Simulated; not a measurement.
# O6B2Sm2, PBE +U: a self-consistent calculation at fixed positions

Program: an electronic-structure code (development build), plane waves with its own PAW datasets. The cell is a known structure type with other elements put in, at an estimated volume. It was generated, and needn't be a real material.

## Input

Lengths are in Å, energies in eV and positions fractional. Keys for the starting density, mixing and convergence are left out.

```yaml
crystal:
  lattice:
    - [2.0368972, 3.52800887, 0.0]
    - [-2.0368972, 3.52800887, 0.0]
    - [0.0, 0.0, 8.50513784]
  atoms:
    - { symbol: O, position: [0.148, 0.148, 0.25] }
    - { symbol: O, position: [0.852, 0.296, 0.75] }
    - { symbol: O, position: [0.704, 0.148, 0.25] }
    - { symbol: O, position: [0.852, 0.852, 0.75] }
    - { symbol: O, position: [0.148, 0.704, 0.25] }
    - { symbol: O, position: [0.296, 0.852, 0.75] }
    - { symbol: B, position: [0.3333, 0.3334, 0.25] }
    - { symbol: B, position: [0.6666, 0.6667, 0.75] }
    - { symbol: Sm, position: [0.0, 0.0, 0.0] }
    - { symbol: Sm, position: [0.0, 0.0, 0.5] }
kpoints:
  mp_grid: { grid: [5, 5, 2], shift: [0.0, 0.0, 0.5] }
magnetization:
  spin_polarized: true
scf:
  occupations: { method: fermi_dirac }
hamiltonian:
  pseudopotentials: { kind: paw }
  xc: pbe
  hubbard:
    projectors: all-electron-ortho-atomic
    sites: [{ species: Sm, l: f, u_eff: 5.1 }]
basis:
  ecutwfc: 420
```

## Result

- Free energy: -20197.0355 eV per cell, -2019.7036 eV per atom (its zero depends on the PAW datasets)
- Energy extrapolated to zero smearing: -20196.9418 eV per cell
- Valence electrons: 74
- k-points at the start of the run: 9
- Spin: collinear
- Total spin moment of the cell: about 11.9 μB

Electrons near each atom are the smooth valence density's integral over a sphere (radii in Å: O 0.95, B 1.15, Sm 1.40). The spheres may overlap, only waves up to 11 Å⁻¹ are summed, and the values aren't ionic charges. The spin moments are the program's own, from other spheres that don't overlap.

| Atom | Electrons | Spin moment, μB |
|---|---|---|
| O 1 | 5.96 | -0.03 |
| O 2 | 5.97 | -0.02 |
| O 3 | 5.97 | -0.02 |
| O 4 | 5.96 | -0.03 |
| O 5 | 5.97 | -0.02 |
| O 6 | 5.97 | -0.02 |
| B 7 | 6.40 | 0.00 |
| B 8 | 6.40 | 0.00 |
| Sm 9 | 13.91 | 5.44 |
| Sm 10 | 13.91 | 5.44 |

Long-wave Fourier components of the smooth valence density, as its integral over the cell times exp(-iG·r), in electrons:

| h k l | d, Å | Re | Im |
|---|---|---|---|
| 0 0 2 | 4.253 | -12.8 | 0.00 |
| 0 1 0 | 3.528 | 27.5 | 0.00 |
| 1 0 0 | 3.528 | 27.5 | 0.00 |
| 1 1 0 | 3.528 | 27.5 | 0.00 |
| 0 1 1 | 3.259 | -8.54 | 0.00 |
| 0 1 -1 | 3.259 | 8.54 | 0.00 |
| 1 0 1 | 3.259 | -8.54 | 0.00 |
| 1 0 -1 | 3.259 | 8.54 | 0.00 |
| 1 1 1 | 3.259 | 8.54 | 0.00 |
| 1 1 -1 | 3.259 | -8.54 | 0.00 |
| 0 1 2 | 2.715 | 9.65 | 0.00 |
| 0 1 -2 | 2.715 | 9.65 | 0.00 |
| 1 0 2 | 2.715 | 9.65 | 0.00 |
| 1 0 -2 | 2.715 | 9.65 | 0.00 |

This state isn't known to be the ground state. An open f shell has many self-consistent states, and a run often ends in a higher one.
